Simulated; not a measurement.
# NiFeO2, PBE with spin-orbit coupling: a self-consistent calculation at fixed positions

Program: an electronic-structure code (development build), plane waves with its own PAW datasets. The cell is a known structure type with other elements put in, at an estimated volume. It was generated, and needn't be a real material.

## Input

Lengths are in Å, energies in eV and positions fractional. Keys for the starting density, mixing and convergence are left out.

```yaml
crystal:
  lattice:
    - [0.746836, -2.843727, 0.0]
    - [0.0, 1.51993, -2.516822]
    - [5.040636, 2.843727, 0.0]
  atoms:
    - { symbol: Ni, position: [0.0, 0.0, 0.0], spin: 2, spin_axis: [-0.80076, -0.37221, -0.4693] }
    - { symbol: Fe, position: [0.5, 0.5, 0.5], spin: 4, spin_axis: [-0.80076, -0.37221, -0.4693] }
    - { symbol: O, position: [0.11111, 0.88889, 0.33333] }
    - { symbol: O, position: [0.88889, 0.11111, 0.66667] }
kpoints:
  mp_grid: { grid: [7, 7, 3], shift: [0.5, 0.5, 0.0] }
magnetization:
  noncollinear: true
  spin_orbit: true
scf:
  occupations: { method: fermi_dirac }
hamiltonian:
  pseudopotentials: { kind: paw_fr }
  xc: pbe
basis:
  ecutwfc: 420
```

## Result

- Free energy: -11454.1937 eV per cell, -2863.5484 eV per atom (its zero depends on the PAW datasets)
- Energy extrapolated to zero smearing: -11454.1223 eV per cell
- Valence electrons: 46
- k-points at the start of the run: 74
- Spin: spinor wavefunctions
- Total spin moment of the cell: about (0.2, -0.3, -0.8) μB

Electrons near each atom are the smooth valence density's integral over a sphere (radii in Å: Ni 1.38, Fe 1.40, O 0.95). The spheres may overlap, only waves up to 11 Å⁻¹ are summed, and the values aren't ionic charges. The spin moments are the program's own, under a smooth weight round each atom that overlaps its neighbours', so an atom can show some of a neighbour's spin and they needn't add up to the total.

| Atom | Electrons | Spin moment (x, y, z), μB |
|---|---|---|
| Ni 1 | 17.88 | -0.07, 0.11, 0.29 |
| Fe 2 | 16.81 | 0.24, -0.38, -1.00 |
| O 3 | 5.74 | 0.03, -0.05, -0.13 |
| O 4 | 5.74 | 0.03, -0.05, -0.13 |

Long-wave Fourier components of the smooth valence density, as its integral over the cell times exp(-iG·r), in electrons:

| h k l | d, Å | Re | Im |
|---|---|---|---|
| 0 0 1 | 5.533 | -3.31 | 0.00 |
| 0 0 2 | 2.767 | 19.7 | 0.00 |
| 0 1 0 | 2.517 | 8.07 | 0.00 |
| 1 0 0 | 2.517 | 8.07 | 0.00 |
| 1 -1 -1 | 2.517 | 8.06 | 0.00 |
| 0 1 1 | 2.434 | 23.3 | 0.00 |
| 1 0 -1 | 2.434 | 23.3 | 0.00 |
| 1 -1 0 | 2.434 | 23.3 | 0.00 |
| 0 1 -1 | 2.170 | 14.0 | 0.00 |
| 1 0 1 | 2.170 | 14.0 | 0.00 |
| 1 -1 -2 | 2.170 | 14.0 | 0.00 |
| 0 1 2 | 2.020 | -3.59 | 0.00 |
| 1 -1 1 | 2.020 | -3.60 | 0.00 |
| 1 0 -2 | 2.020 | -3.59 | 0.00 |

This state isn't known to be the ground state.
